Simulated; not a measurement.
# Ag8Ti4, r2SCAN: a self-consistent calculation at fixed positions

Program: an electronic-structure code (development build), plane waves with its own PAW datasets. The cell is a known structure type with other elements put in, then strained and with its atoms displaced. It was generated, and needn't be a real material.

## Input

Lengths are in Å, energies in eV and positions fractional. Keys for the starting density, mixing and convergence are left out.

```yaml
crystal:
  lattice:
    - [2.629728, 4.59299, 0.015439]
    - [-2.621387, 4.588175, 0.003028]
    - [0.020385, 0.017512, 8.575643]
  atoms:
    - { symbol: Ag, position: [0.005361, 0.987577, 0.994612] }
    - { symbol: Ag, position: [0.992245, 0.989867, 0.492215] }
    - { symbol: Ag, position: [0.832589, 0.814242, 0.243159] }
    - { symbol: Ag, position: [0.169496, 0.651022, 0.749863] }
    - { symbol: Ag, position: [0.344186, 0.819161, 0.24291] }
    - { symbol: Ag, position: [0.18161, 0.167606, 0.754704] }
    - { symbol: Ag, position: [0.83067, 0.34461, 0.246796] }
    - { symbol: Ag, position: [0.639066, 0.196678, 0.738788] }
    - { symbol: Ti, position: [0.336693, 0.332381, 0.060278] }
    - { symbol: Ti, position: [0.667231, 0.688409, 0.575601] }
    - { symbol: Ti, position: [0.323752, 0.320365, 0.439016] }
    - { symbol: Ti, position: [0.679217, 0.669102, 0.934472] }
kpoints:
  mp_grid: { grid: [4, 4, 2], shift: [0.0, 0.0, 0.0] }
magnetization:
  spin_polarized: false
scf:
  occupations: { method: cold, width: 0.0271 }
  lower_state_search: "off"
hamiltonian:
  pseudopotentials: { kind: paw }
  xc: r2scan
basis:
  ecutwfc: 500
```

## Result

- Free energy: -70844.2473 eV per cell, -5903.6873 eV per atom (its zero depends on the PAW datasets)
- Energy extrapolated to zero smearing: -70844.2478 eV per cell
- Valence electrons: 200
- k-points at the start of the run: 20
- Spin: not polarised

Electrons near each atom are the smooth valence density's integral over a sphere (radii in Å: Ag 1.40, Ti 1.40). The spheres may overlap, only waves up to 11 Å⁻¹ are summed, and the values aren't ionic charges.

| Atom | Electrons |
|---|---|
| Ag 1 | 18.35 |
| Ag 2 | 18.32 |
| Ag 3 | 18.40 |
| Ag 4 | 18.45 |
| Ag 5 | 18.38 |
| Ag 6 | 18.40 |
| Ag 7 | 18.38 |
| Ag 8 | 18.43 |
| Ti 9 | 10.53 |
| Ti 10 | 10.54 |
| Ti 11 | 10.52 |
| Ti 12 | 10.55 |

Long-wave Fourier components of the smooth valence density, as its integral over the cell times exp(-iG·r), in electrons:

| h k l | d, Å | Re | Im |
|---|---|---|---|
| 0 0 1 | 8.575 | 1.52 | 0.99 |
| 1 1 0 | 4.590 | 21.2 | 3.00 |
| 1 0 0 | 4.562 | 24.5 | -1.20 |
| 0 1 0 | 4.555 | 22.5 | 2.46 |
| 0 0 2 | 4.288 | -36.8 | -2.72 |
| 1 1 1 | 4.054 | -16.4 | -3.61 |
| 1 1 -1 | 4.040 | 17.5 | -1.03 |
| 1 0 1 | 4.038 | 17.4 | -4.41 |
| 0 1 -1 | 4.026 | -18.6 | 2.49 |
| 0 1 1 | 4.019 | 15.9 | 1.20 |
| 1 0 -1 | 4.017 | -15.8 | 1.67 |
| 1 1 2 | 3.140 | 6.53 | 4.03 |
| 1 0 2 | 3.134 | 10.6 | 5.01 |
| 1 1 -2 | 3.127 | 3.40 | 3.10 |

This state isn't known to be the ground state.
